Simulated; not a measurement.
# C2O2N4H8, RPBE: a self-consistent calculation at fixed positions

Program: an electronic-structure code (development build), plane waves with its own PAW datasets. The cell matches entry 1008785 of the Crystallography Open Database, at 1.029 times its volume per atom.

## Input

Lengths are in Å, energies in eV and positions fractional. Keys for the starting density, mixing and convergence are left out.

```yaml
crystal:
  lattice:
    - [5.69953219, 0.0, 0.0]
    - [0.0, 5.69953219, 0.0]
    - [0.0, 0.0, 4.74944188]
  atoms:
    - { symbol: C, position: [0.0, 0.5, 0.3328] }
    - { symbol: C, position: [0.5, 0.0, 0.6672] }
    - { symbol: O, position: [0.0, 0.5, 0.5976] }
    - { symbol: O, position: [0.5, 0.0, 0.4024] }
    - { symbol: "N", position: [0.1418, 0.6418, 0.183] }
    - { symbol: "N", position: [0.6418, 0.8582, 0.817] }
    - { symbol: "N", position: [0.8582, 0.3582, 0.183] }
    - { symbol: "N", position: [0.3582, 0.1418, 0.817] }
    - { symbol: H, position: [0.2527, 0.7527, 0.2839] }
    - { symbol: H, position: [0.7527, 0.7473, 0.7161] }
    - { symbol: H, position: [0.7473, 0.2473, 0.2839] }
    - { symbol: H, position: [0.2473, 0.2527, 0.7161] }
    - { symbol: H, position: [0.1389, 0.6389, 0.9694] }
    - { symbol: H, position: [0.6389, 0.8611, 0.0306] }
    - { symbol: H, position: [0.8611, 0.3611, 0.9694] }
    - { symbol: H, position: [0.3611, 0.1389, 0.0306] }
kpoints:
  mp_grid: { grid: [3, 3, 4], shift: [0.5, 0.5, 0.5] }
magnetization:
  spin_polarized: false
scf:
  occupations: { method: fermi_dirac, width: 0.0162 }
  lower_state_search: "off"
hamiltonian:
  pseudopotentials: { kind: paw }
  xc: rpbe
basis:
  ecutwfc: 420
```

## Result

- Free energy: -3316.4362 eV per cell, -207.2773 eV per atom (its zero depends on the PAW datasets)
- Energy extrapolated to zero smearing: -3316.4362 eV per cell
- Valence electrons: 48
- k-points at the start of the run: 6
- Spin: not polarised

Electrons near each atom are the smooth valence density's integral over a sphere (radii in Å: C 1.06, O 0.95, N 1.02, H 0.66). The spheres may overlap, only waves up to 11 Å⁻¹ are summed, and the values aren't ionic charges.

| Atom | Electrons |
|---|---|
| C 1 | 5.61 |
| C 2 | 5.61 |
| O 3 | 5.98 |
| O 4 | 5.98 |
| N 5 | 5.65 |
| N 6 | 5.65 |
| N 7 | 5.65 |
| N 8 | 5.65 |
| H 9 | 0.95 |
| H 10 | 0.95 |
| H 11 | 0.95 |
| H 12 | 0.95 |
| H 13 | 0.95 |
| H 14 | 0.95 |
| H 15 | 0.95 |
| H 16 | 0.95 |

Long-wave Fourier components of the smooth valence density, as its integral over the cell times exp(-iG·r), in electrons:

| h k l | d, Å | Re | Im |
|---|---|---|---|
| 0 0 1 | 4.749 | -2.37 | 0.00 |
| 1 1 0 | 4.030 | -23.2 | 0.00 |
| 1 -1 0 | 4.030 | -23.2 | 0.00 |
| 0 1 1 | 3.649 | 0.00 | 7.26 |
| 0 1 -1 | 3.649 | 0.00 | -7.26 |
| 1 0 1 | 3.649 | 0.00 | -7.26 |
| 1 0 -1 | 3.649 | 0.00 | 7.26 |
| 1 1 1 | 3.073 | 6.46 | -9.76 |
| 1 1 -1 | 3.073 | 6.46 | 9.76 |
| 1 -1 1 | 3.073 | 6.46 | 9.76 |
| 1 -1 -1 | 3.073 | 6.46 | -9.76 |
| 0 2 0 | 2.850 | 7.40 | 0.00 |
| 2 0 0 | 2.850 | 7.40 | 0.00 |
| 1 2 0 | 2.549 | -10.6 | 0.00 |

This state isn't known to be the ground state.
